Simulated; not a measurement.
# MgSb, PBE with spin-orbit coupling: a self-consistent calculation at fixed positions

Program: an electronic-structure code (development build), plane waves with its own PAW datasets. The cell is a known structure type with other elements put in, at an estimated volume. It was generated, and needn't be a real material.

## Input

Lengths are in Å, energies in eV and positions fractional. Keys for the starting density, mixing and convergence are left out.

```yaml
crystal:
  lattice:
    - [0.0, 2.593221, 2.593221]
    - [2.593221, 0.0, 2.593221]
    - [2.593221, 2.593221, 0.0]
  atoms:
    - { symbol: Mg, position: [0.0, 0.0, 0.0] }
    - { symbol: Sb, position: [0.5, 0.5, 0.5] }
kpoints:
  mp_grid: { grid: [6, 6, 6], shift: [0.0, 0.0, 0.0] }
magnetization:
  noncollinear: true
  spin_orbit: true
scf:
  occupations: { method: fermi_dirac }
hamiltonian:
  pseudopotentials: { kind: paw_fr }
  xc: pbe
basis:
  ecutwfc: 420
```

## Result

- Free energy: -8409.4076 eV per cell, -4204.7038 eV per atom (its zero depends on the PAW datasets)
- Energy extrapolated to zero smearing: -8409.3920 eV per cell
- Valence electrons: 25
- k-points at the start of the run: 16
- Spin: spinor wavefunctions, with every site's spin moment under 0.01 μB

Electrons near each atom are the smooth valence density's integral over a sphere (radii in Å: Mg 1.40, Sb 1.40). The spheres may overlap, only waves up to 11 Å⁻¹ are summed, and the values aren't ionic charges.

| Atom | Electrons |
|---|---|
| Mg 1 | 9.59 |
| Sb 2 | 13.55 |

Long-wave Fourier components of the smooth valence density, as its integral over the cell times exp(-iG·r), in electrons:

| h k l | d, Å | Re | Im |
|---|---|---|---|
| 0 0 1 | 2.994 | -1.81 | 0.00 |
| 0 1 0 | 2.994 | -1.81 | 0.00 |
| 1 0 0 | 2.994 | -1.81 | 0.00 |
| 1 1 1 | 2.994 | -1.81 | 0.00 |
| 0 1 1 | 2.593 | 14.4 | 0.00 |
| 1 0 1 | 2.593 | 14.4 | 0.00 |
| 1 1 0 | 2.593 | 14.4 | 0.00 |
| 0 1 -1 | 1.834 | 10.6 | 0.00 |
| 1 0 -1 | 1.834 | 10.6 | 0.00 |
| 1 1 2 | 1.834 | 10.6 | 0.00 |
| 1 2 1 | 1.834 | 10.6 | 0.00 |
| 1 -1 0 | 1.834 | 10.6 | 0.00 |
| 2 1 1 | 1.834 | 10.6 | 0.00 |
| 0 1 2 | 1.564 | 0.62 | 0.00 |

This state isn't known to be the ground state.
